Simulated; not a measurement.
# Al4O12La4, PBE +U: a self-consistent calculation at fixed positions

Program: an electronic-structure code (development build), plane waves with its own PAW datasets. The cell is a crystal's, with a point defect. It was generated, and needn't be a real material.

## Input

Lengths are in Å, energies in eV and positions fractional. Keys for the starting density, mixing and convergence are left out.

```yaml
crystal:
  lattice:
    - [3.82258078, 3.82258078, 0.0]
    - [-3.82258078, 3.82258078, 0.0]
    - [0.0, 0.0, 7.64516157]
  atoms:
    - { symbol: Al, position: [0.0, 0.0, 0.0] }
    - { symbol: Al, position: [0.0, 0.0, 0.5] }
    - { symbol: Al, position: [0.5, 0.5, 0.014199427] }
    - { symbol: Al, position: [0.5, 0.5, 0.485800573] }
    - { symbol: O, position: [0.25, 0.75, 0.0] }
    - { symbol: O, position: [0.25, 0.75, 0.5] }
    - { symbol: O, position: [0.75, 0.25, 0.0] }
    - { symbol: O, position: [0.75, 0.25, 0.5] }
    - { symbol: O, position: [0.25, 0.25, 0.0] }
    - { symbol: O, position: [0.25, 0.25, 0.5] }
    - { symbol: O, position: [0.75, 0.75, 0.0] }
    - { symbol: O, position: [0.75, 0.75, 0.5] }
    - { symbol: O, position: [0.0, 0.0, 0.25] }
    - { symbol: O, position: [0.0, 0.0, 0.75] }
    - { symbol: O, position: [0.5, 0.5, 0.25] }
    - { symbol: O, position: [0.5, 0.5, 0.75], spin: 1.0 }
    - { symbol: La, position: [0.5, 0.0, 0.25] }
    - { symbol: La, position: [0.5, 0.0, 0.75] }
    - { symbol: La, position: [0.0, 0.5, 0.25] }
    - { symbol: La, position: [0.0, 0.5, 0.75] }
kpoints:
  mp_grid: { grid: [4, 4, 3], shift: [0.5, 0.5, 0.5] }
magnetization:
  spin_polarized: true
scf:
  occupations: { method: fermi_dirac }
hamiltonian:
  pseudopotentials: { kind: paw }
  xc: pbe
  hubbard:
    projectors: all-electron-ortho-atomic
    sites: [{ species: O, l: p, u_eff: 8.84 }]
basis:
  ecutwfc: 420
total_charge: 1
```

## Result

- Free energy: -33966.2029 eV per cell, -1698.3101 eV per atom (its zero depends on the PAW datasets)
- Energy extrapolated to zero smearing: -33966.2029 eV per cell
- Valence electrons: 127
- k-points at the start of the run: 24 (the crystal's symmetry wasn't imposed)
- Spin: collinear
- Total spin moment of the cell: about 1.0 μB

Electrons near each atom are the smooth valence density's integral over a sphere (radii in Å: Al 1.40, O 0.95, La 1.40). The spheres may overlap, only waves up to 11 Å⁻¹ are summed, and the values aren't ionic charges. The spin moments are the program's own, from other spheres that don't overlap.

| Atom | Electrons | Spin moment, μB |
|---|---|---|
| Al 1 | 3.74 | 0.00 |
| Al 2 | 3.74 | 0.00 |
| Al 3 | 3.83 | 0.00 |
| Al 4 | 3.83 | 0.00 |
| O 5 | 5.89 | 0.00 |
| O 6 | 5.89 | 0.00 |
| O 7 | 5.89 | 0.00 |
| O 8 | 5.89 | 0.00 |
| O 9 | 5.89 | 0.02 |
| O 10 | 5.89 | 0.02 |
| O 11 | 5.89 | 0.02 |
| O 12 | 5.89 | 0.02 |
| O 13 | 5.89 | 0.01 |
| O 14 | 5.89 | 0.00 |
| O 15 | 5.97 | 0.00 |
| O 16 | 5.59 | 0.78 |
| La 17 | 7.96 | 0.00 |
| La 18 | 7.96 | 0.00 |
| La 19 | 7.96 | 0.00 |
| La 20 | 7.96 | 0.00 |

Long-wave Fourier components of the smooth valence density, as its integral over the cell times exp(-iG·r), in electrons:

| h k l | d, Å | Re | Im |
|---|---|---|---|
| 0 0 1 | 7.645 | 0.00 | -0.62 |
| 1 0 0 | 5.406 | 0.31 | 0.00 |
| 0 1 0 | 5.406 | 0.31 | 0.00 |
| 0 1 1 | 4.414 | 0.00 | 0.54 |
| 0 1 -1 | 4.414 | 0.00 | -0.54 |
| 1 0 1 | 4.414 | 0.00 | 0.54 |
| 1 0 -1 | 4.414 | 0.00 | -0.54 |
| 0 0 2 | 3.823 | 2.81 | 0.00 |
| 1 -1 0 | 3.823 | 2.07 | 0.00 |
| 1 1 0 | 3.823 | 2.29 | 0.00 |
| 1 -1 1 | 3.419 | 0.00 | -0.47 |
| 1 -1 -1 | 3.419 | 0.00 | 0.47 |
| 1 1 1 | 3.419 | 0.00 | -0.34 |
| 1 1 -1 | 3.419 | 0.00 | 0.34 |

This state isn't known to be the ground state.
